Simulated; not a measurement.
# CrF6Mg, PBE +U with spin-orbit coupling: a self-consistent calculation at fixed positions

Program: an electronic-structure code (development build), plane waves with its own PAW datasets. The cell is strained, with displaced atoms. It was generated, and needn't be a real material.

## Input

Lengths are in Å, energies in eV and positions fractional. Keys for the starting density, mixing and convergence are left out.

```yaml
crystal:
  lattice:
    - [5.118025, 0.016697, -0.007668]
    - [-2.544552, 4.42447, 0.007192]
    - [-0.016239, -2.951873, 4.396029]
  atoms:
    - { symbol: Cr, position: [0.007468, 0.0301, 0.024352], spin: 3, spin_axis: [0.99999, 0.00326, -0.0015] }
    - { symbol: F, position: [0.248066, 0.902538, 0.763261] }
    - { symbol: F, position: [0.867363, 0.103893, 0.770718] }
    - { symbol: F, position: [0.653913, 0.504129, 0.745941] }
    - { symbol: F, position: [0.762883, 0.091522, 0.23733] }
    - { symbol: F, position: [0.149899, 0.886008, 0.242209] }
    - { symbol: F, position: [0.359364, 0.500322, 0.227873] }
    - { symbol: Mg, position: [0.50983, 0.008641, 0.501084] }
kpoints:
  mp_grid: { grid: [4, 5, 4], shift: [0.5, 0.5, 0.5] }
magnetization:
  noncollinear: true
  spin_orbit: true
scf:
  occupations: { method: fermi_dirac }
hamiltonian:
  pseudopotentials: { kind: paw_fr }
  xc: pbe
  hubbard:
    projectors: all-electron-ortho-atomic
    sites: [{ species: Cr, l: d, u_eff: 3.62 }]
basis:
  ecutwfc: 420
```

## Result

- Free energy: -10154.9035 eV per cell, -1269.3629 eV per atom (its zero depends on the PAW datasets)
- Energy extrapolated to zero smearing: -10154.9024 eV per cell
- Valence electrons: 66
- k-points at the start of the run: 80
- Spin: spinor wavefunctions
- Total spin moment of the cell: about (1.9, 0.6, -0.5) μB

Electrons near each atom are the smooth valence density's integral over a sphere (radii in Å: Cr 1.40, F 0.96, Mg 1.40). The spheres may overlap, only waves up to 11 Å⁻¹ are summed, and the values aren't ionic charges. The spin moments are the program's own, under a smooth weight round each atom that overlaps its neighbours', so an atom can show some of a neighbour's spin and they needn't add up to the total.

| Atom | Electrons | Spin moment (x, y, z), μB |
|---|---|---|
| Cr 1 | 14.74 | 1.73, 0.51, -0.41 |
| F 2 | 6.71 | 0.06, 0.02, -0.01 |
| F 3 | 6.75 | 0.15, 0.04, -0.03 |
| F 4 | 6.72 | 0.07, 0.02, -0.02 |
| F 5 | 6.78 | 0.18, 0.05, -0.04 |
| F 6 | 6.73 | 0.08, 0.02, -0.02 |
| F 7 | 6.75 | 0.16, 0.05, -0.04 |
| Mg 8 | 10.06 | 0.00, 0.00, 0.00 |

Eigenvalues of the Hubbard occupation matrices (spin and orbital together):

- Cr 1 3d: 0.13 0.14 0.18 0.27 0.28 0.30 0.33 0.35 0.97 0.97

Long-wave Fourier components of the smooth valence density, as its integral over the cell times exp(-iG·r), in electrons:

| h k l | d, Å | Re | Im |
|---|---|---|---|
| 0 0 1 | 4.398 | 5.61 | -1.51 |
| 1 0 0 | 4.210 | 3.67 | -0.21 |
| 0 1 -1 | 4.200 | 3.00 | -0.29 |
| 1 -1 0 | 4.195 | 3.80 | 1.57 |
| 1 0 -1 | 3.689 | 24.8 | -0.19 |
| 0 1 0 | 3.682 | 24.6 | -1.61 |
| 1 -1 1 | 3.666 | 25.3 | 1.32 |
| 1 -1 -1 | 2.648 | 8.06 | 3.32 |
| 1 0 1 | 2.647 | 9.30 | -2.16 |
| 0 1 -2 | 2.644 | 8.71 | -2.29 |
| 1 1 -1 | 2.566 | 2.47 | -0.17 |
| 2 -1 0 | 2.559 | 1.00 | 2.02 |
| 1 -2 1 | 2.552 | 1.70 | 2.22 |
| 1 0 -2 | 2.271 | 0.78 | 0.89 |

This state isn't known to be the ground state.
